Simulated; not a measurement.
# Ce2Hg4, PBE +U: a self-consistent calculation at fixed positions

Program: an electronic-structure code (development build), plane waves with its own PAW datasets. The cell matches entry 1525027 of the Crystallography Open Database, at 0.987 times its volume per atom.

## Input

Lengths are in Å, energies in eV and positions fractional. Keys for the starting density, mixing and convergence are left out.

```yaml
crystal:
  lattice:
    - [9.83964212, 0.0, 0.0]
    - [-2.45991053, 4.26069246, 0.0]
    - [0.0, 0.0, 3.52411302]
  atoms:
    - { symbol: Ce, position: [0.0, 0.0, 0.0], spin: 1.0 }
    - { symbol: Ce, position: [0.5, 0.0, 0.0], spin: 1.0 }
    - { symbol: Hg, position: [0.16665, 0.6667, 0.5] }
    - { symbol: Hg, position: [0.66665, 0.6667, 0.5] }
    - { symbol: Hg, position: [0.3333, 0.3333, 0.5] }
    - { symbol: Hg, position: [0.8333, 0.3333, 0.5] }
kpoints:
  mp_grid: { grid: [2, 4, 5], shift: [0.5, 0.0, 0.5] }
magnetization:
  spin_polarized: true
scf:
  occupations: { method: gaussian, width: 0.0152 }
hamiltonian:
  pseudopotentials: { kind: paw }
  xc: pbe
  hubbard:
    projectors: all-electron-ortho-atomic
    sites: [{ species: Ce, l: f, u: 4.4, j: 0.67 }]
basis:
  ecutwfc: 420
```

## Result

- Free energy: -68406.2118 eV per cell, -11401.0353 eV per atom (its zero depends on the PAW datasets)
- Energy extrapolated to zero smearing: -68406.2115 eV per cell
- Valence electrons: 104
- k-points at the start of the run: 20 (the crystal's symmetry wasn't imposed)
- Spin: collinear
- Total spin moment of the cell: about 2.6 μB

Electrons near each atom are the smooth valence density's integral over a sphere (radii in Å: Ce 1.40, Hg 1.40). The spheres may overlap, only waves up to 11 Å⁻¹ are summed, and the values aren't ionic charges. The spin moments are the program's own, from other spheres that don't overlap.

| Atom | Electrons | Spin moment, μB |
|---|---|---|
| Ce 1 | 9.32 | 1.16 |
| Ce 2 | 9.32 | 1.16 |
| Hg 3 | 18.71 | 0.00 |
| Hg 4 | 18.71 | 0.00 |
| Hg 5 | 18.71 | 0.00 |
| Hg 6 | 18.71 | 0.00 |

Long-wave Fourier components of the smooth valence density, as its integral over the cell times exp(-iG·r), in electrons:

| h k l | d, Å | Re | Im |
|---|---|---|---|
| 0 1 0 | 4.261 | -16.9 | 0.00 |
| 2 0 0 | 4.261 | -17.0 | -0.01 |
| 2 -1 0 | 4.261 | -17.0 | -0.01 |
| 0 0 1 | 3.524 | -44.8 | 0.00 |
| 0 1 1 | 2.716 | 30.3 | 0.00 |
| 0 1 -1 | 2.716 | 30.3 | 0.00 |
| 2 0 1 | 2.716 | 30.3 | 0.01 |
| 2 0 -1 | 2.716 | 30.3 | 0.01 |
| 2 -1 1 | 2.716 | 30.3 | 0.01 |
| 2 -1 -1 | 2.716 | 30.3 | 0.01 |
| 2 1 0 | 2.460 | 47.0 | 0.01 |
| 2 -2 0 | 2.460 | 47.0 | 0.01 |
| 4 -1 0 | 2.460 | 47.0 | 0.03 |
| 0 2 0 | 2.130 | -12.9 | 0.00 |

This state isn't known to be the ground state. An open f shell has many self-consistent states, and a run often ends in a higher one.
